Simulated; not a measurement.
# Cl8SbI3, r2SCAN: a self-consistent calculation at fixed positions

Program: an electronic-structure code (development build), plane waves with its own PAW datasets. The cell is disordered. It was generated, and needn't be a real material.

## Input

Lengths are in Å, energies in eV and positions fractional. Keys for the starting density, mixing and convergence are left out.

```yaml
crystal:
  lattice:
    - [8.347834, -1.431172, 0.0731]
    - [-0.864564, 6.587892, 0.474848]
    - [-1.401908, -0.196687, 7.344873]
  atoms:
    - { symbol: Cl, position: [0.807378, 0.91441, 0.10701] }
    - { symbol: Cl, position: [0.875434, 0.221587, 0.400218] }
    - { symbol: Cl, position: [0.257808, 0.947707, 0.707843] }
    - { symbol: Cl, position: [0.162804, 0.077694, 0.030915] }
    - { symbol: Cl, position: [0.170426, 0.360073, 0.702205] }
    - { symbol: Cl, position: [0.874701, 0.937157, 0.726542] }
    - { symbol: Sb, position: [0.08923, 0.71086, 0.341843] }
    - { symbol: I, position: [0.409396, 0.663945, 0.031882] }
    - { symbol: I, position: [0.580089, 0.242931, 0.966813] }
    - { symbol: I, position: [0.669246, 0.55974, 0.443155] }
    - { symbol: Cl, position: [0.984202, 0.432891, 0.978203] }
    - { symbol: Cl, position: [0.267914, 0.332275, 0.353616] }
kpoints:
  mp_grid: { grid: [3, 3, 3], shift: [0.5, 0.0, 0.5] }
magnetization:
  spin_polarized: false
scf:
  occupations: { method: fermi_dirac }
  lower_state_search: "off"
hamiltonian:
  pseudopotentials: { kind: paw }
  xc: r2scan
total_charge: 2
basis:
  ecutwfc: 500
```

## Result

- Free energy: -37750.4344 eV per cell, -3145.8695 eV per atom (its zero depends on the PAW datasets)
- Energy extrapolated to zero smearing: -37750.1298 eV per cell
- Valence electrons: 120
- k-points at the start of the run: 14
- Spin: not polarised

Electrons near each atom are the smooth valence density's integral over a sphere (radii in Å: Cl 1.28, Sb 1.40, I 1.40). The spheres may overlap, only waves up to 11 Å⁻¹ are summed, and the values aren't ionic charges.

| Atom | Electrons |
|---|---|
| Cl 1 | 5.89 |
| Cl 2 | 5.87 |
| Cl 3 | 5.91 |
| Cl 4 | 5.88 |
| Cl 5 | 5.86 |
| Cl 6 | 5.82 |
| Sb 7 | 12.32 |
| I 8 | 14.65 |
| I 9 | 14.66 |
| I 10 | 14.68 |
| Cl 11 | 5.90 |
| Cl 12 | 5.90 |

Long-wave Fourier components of the smooth valence density, as its integral over the cell times exp(-iG·r), in electrons:

| h k l | d, Å | Re | Im |
|---|---|---|---|
| 1 0 0 | 7.992 | 0.03 | -2.45 |
| 0 0 1 | 7.367 | 12.3 | -10.8 |
| 0 1 0 | 6.365 | -13.2 | 1.88 |
| 1 0 -1 | 5.905 | -19.7 | -3.41 |
| 1 -1 0 | 5.869 | 5.64 | -3.82 |
| 1 0 1 | 5.032 | -14.0 | -9.04 |
| 1 -1 -1 | 4.924 | -10.1 | 10.1 |
| 0 1 1 | 4.862 | 21.1 | 4.40 |
| 0 1 -1 | 4.772 | -0.85 | -19.0 |
| 1 1 0 | 4.400 | 15.6 | 1.80 |
| 1 -1 1 | 4.317 | -11.3 | 10.4 |
| 2 0 0 | 3.996 | -2.92 | -12.2 |
| 2 -1 0 | 3.931 | 2.35 | 9.72 |
| 1 1 -1 | 3.908 | 5.45 | 13.6 |

This state isn't known to be the ground state.
